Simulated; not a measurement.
# P2Pd2Sr, r2SCAN: a self-consistent calculation at fixed positions

Program: an electronic-structure code (development build), plane waves with its own PAW datasets. The cell is a crystal's, with a point defect. It was generated, and needn't be a real material.

## Input

Lengths are in Å, energies in eV and positions fractional. Keys for the starting density, mixing and convergence are left out.

```yaml
crystal:
  lattice:
    - [0.066686, 3.992553, 0.102055]
    - [4.306649, 0.066686, -0.017053]
    - [2.206208, 1.912681, -4.905629]
  atoms:
    - { symbol: P, position: [0.443911, 0.380791, 0.20653] }
    - { symbol: Pd, position: [0.612773, 0.599118, 0.792205] }
    - { symbol: Pd, position: [0.760536, 0.203533, 0.539295] }
    - { symbol: P, position: [0.255744, 0.720771, 0.51294] }
    - { symbol: Sr, position: [0.974604, 0.957638, 0.007581] }
kpoints:
  mp_grid: { grid: [5, 5, 4], shift: [0.0, 0.5, 0.5] }
magnetization:
  spin_polarized: false
scf:
  occupations: { method: cold, width: 0.298 }
  lower_state_search: "off"
hamiltonian:
  pseudopotentials: { kind: paw }
  xc: r2scan
basis:
  ecutwfc: 500
```

## Result

- Free energy: -19046.5430 eV per cell, -3809.3086 eV per atom (its zero depends on the PAW datasets)
- Energy extrapolated to zero smearing: -19046.5348 eV per cell
- Valence electrons: 56
- k-points at the start of the run: 50
- Spin: not polarised

Electrons near each atom are the smooth valence density's integral over a sphere (radii in Å: P 1.39, Pd 1.40, Sr 1.40). The spheres may overlap, only waves up to 11 Å⁻¹ are summed, and the values aren't ionic charges.

| Atom | Electrons |
|---|---|
| P 1 | 5.09 |
| Pd 2 | 18.01 |
| Pd 3 | 17.54 |
| P 4 | 4.57 |
| Sr 5 | 8.20 |

Long-wave Fourier components of the smooth valence density, as the integral over the cell of the density times exp(-iG·r), in electrons:

| h k l | d, Å | Re | Im |
|---|---|---|---|
| 0 0 1 | 4.943 | -6.04 | 15.0 |
| 0 1 1 | 3.960 | -7.51 | 5.19 |
| 0 1 0 | 3.934 | -3.89 | -2.79 |
| 1 0 0 | 3.763 | -6.14 | 19.8 |
| 1 0 1 | 3.636 | -10.6 | -15.0 |
| 1 1 1 | 2.974 | 4.12 | 1.18 |
| 1 -1 0 | 2.879 | 4.84 | 2.28 |
| 0 1 2 | 2.628 | 6.16 | -16.6 |
| 0 1 -1 | 2.605 | 2.70 | 17.5 |
| 1 0 -1 | 2.604 | 9.97 | -0.07 |
| 1 1 0 | 2.583 | 17.6 | -4.84 |
| 1 -1 -1 | 2.534 | 17.2 | -10.5 |
| 1 1 2 | 2.515 | 17.0 | 6.95 |
| 1 0 2 | 2.481 | 12.3 | -0.87 |

This state isn't known to be the ground state.
